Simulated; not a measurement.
# F12K4Ir2, PBE: a self-consistent calculation at fixed positions

Program: an electronic-structure code (development build), plane waves with its own PAW datasets. The cell is a slab in vacuum. It was generated, and needn't be a real material.

## Input

Lengths are in Å, energies in eV and positions fractional. Keys for the starting density, mixing and convergence are left out.

```yaml
crystal:
  lattice:
    - [6.021961, 0.0, 0.0]
    - [-2.858027, -5.033208, 0.0]
    - [0.0, 0.0, 22.96179108]
  atoms:
    - { symbol: F, position: [0.8569, 0.164277, 0.45267483] }
    - { symbol: F, position: [0.898003, 0.19427, 0.65614618] }
    - { symbol: F, position: [0.338961, 0.158764, 0.44509333] }
    - { symbol: F, position: [0.356914, 0.189333, 0.65568583] }
    - { symbol: F, position: [0.859271, 0.707475, 0.45149911] }
    - { symbol: F, position: [0.902028, 0.72592, 0.65832856] }
    - { symbol: F, position: [0.17636, 0.855584, 0.35452122] }
    - { symbol: F, position: [0.19098, 0.851729, 0.56460275] }
    - { symbol: F, position: [0.137842, 0.294579, 0.35249929] }
    - { symbol: F, position: [0.167545, 0.361606, 0.55719985] }
    - { symbol: F, position: [0.679371, 0.839745, 0.35343528] }
    - { symbol: F, position: [0.697408, 0.856501, 0.56517962] }
    - { symbol: K, position: [0.667887, 0.353724, 0.33803637] }
    - { symbol: K, position: [0.710565, 0.352299, 0.54946553] }
    - { symbol: K, position: [0.340632, 0.679671, 0.46474334] }
    - { symbol: K, position: [0.375289, 0.700728, 0.66196363] }
    - { symbol: Ir, position: [0.004597, 0.027065, 0.40725745] }
    - { symbol: Ir, position: [0.062251, 0.041649, 0.6111796] }
kpoints:
  mp_grid: { grid: [4, 4, 1], shift: [0.5, 0.5, 0.0] }
magnetization:
  spin_polarized: false
scf:
  occupations: { method: fermi_dirac }
hamiltonian:
  pseudopotentials: { kind: paw }
  xc: pbe
basis:
  ecutwfc: 420
```

## Result

- Free energy: -39726.1749 eV per cell, -2207.0097 eV per atom (its zero depends on the PAW datasets)
- Energy extrapolated to zero smearing: -39725.9275 eV per cell
- Valence electrons: 154
- k-points at the start of the run: 8
- Spin: not polarised

Electrons near each atom are the smooth valence density's integral over a sphere (radii in Å: F 0.96, K 1.40, Ir 1.40). The spheres may overlap, only waves up to 11 Å⁻¹ are summed, and the values aren't ionic charges.

| Atom | Electrons |
|---|---|
| F 1 | 6.80 |
| F 2 | 6.71 |
| F 3 | 6.69 |
| F 4 | 6.75 |
| F 5 | 6.73 |
| F 6 | 6.70 |
| F 7 | 6.64 |
| F 8 | 6.71 |
| F 9 | 6.75 |
| F 10 | 6.68 |
| F 11 | 6.64 |
| F 12 | 6.65 |
| K 13 | 7.78 |
| K 14 | 7.80 |
| K 15 | 7.81 |
| K 16 | 7.80 |
| Ir 17 | 16.72 |
| Ir 18 | 16.47 |

Long-wave Fourier components of the smooth valence density, as the integral over the cell of the density times exp(-iG·r), in electrons:

| h k l | d, Å | Re | Im |
|---|---|---|---|
| 0 0 1 | 22.962 | -117 | 4.58 |
| 0 0 2 | 11.481 | 34.0 | -3.89 |
| 0 0 3 | 7.654 | 34.6 | -1.77 |
| 0 0 4 | 5.740 | -49.8 | 7.03 |
| 1 0 0 | 5.237 | 31.5 | -6.90 |
| 1 0 1 | 5.106 | -19.1 | 6.99 |
| 1 0 -1 | 5.106 | -31.0 | 3.70 |
| 1 -1 0 | 5.098 | 27.9 | 1.24 |
| 0 1 0 | 5.033 | 31.1 | -4.50 |
| 1 -1 1 | 4.977 | -22.5 | -1.86 |
| 1 -1 -1 | 4.977 | -20.4 | -1.72 |
| 0 1 1 | 4.917 | -26.2 | 3.90 |
| 0 1 -1 | 4.917 | -22.6 | 2.54 |
| 1 0 2 | 4.764 | 2.40 | -2.16 |

This state isn't known to be the ground state.
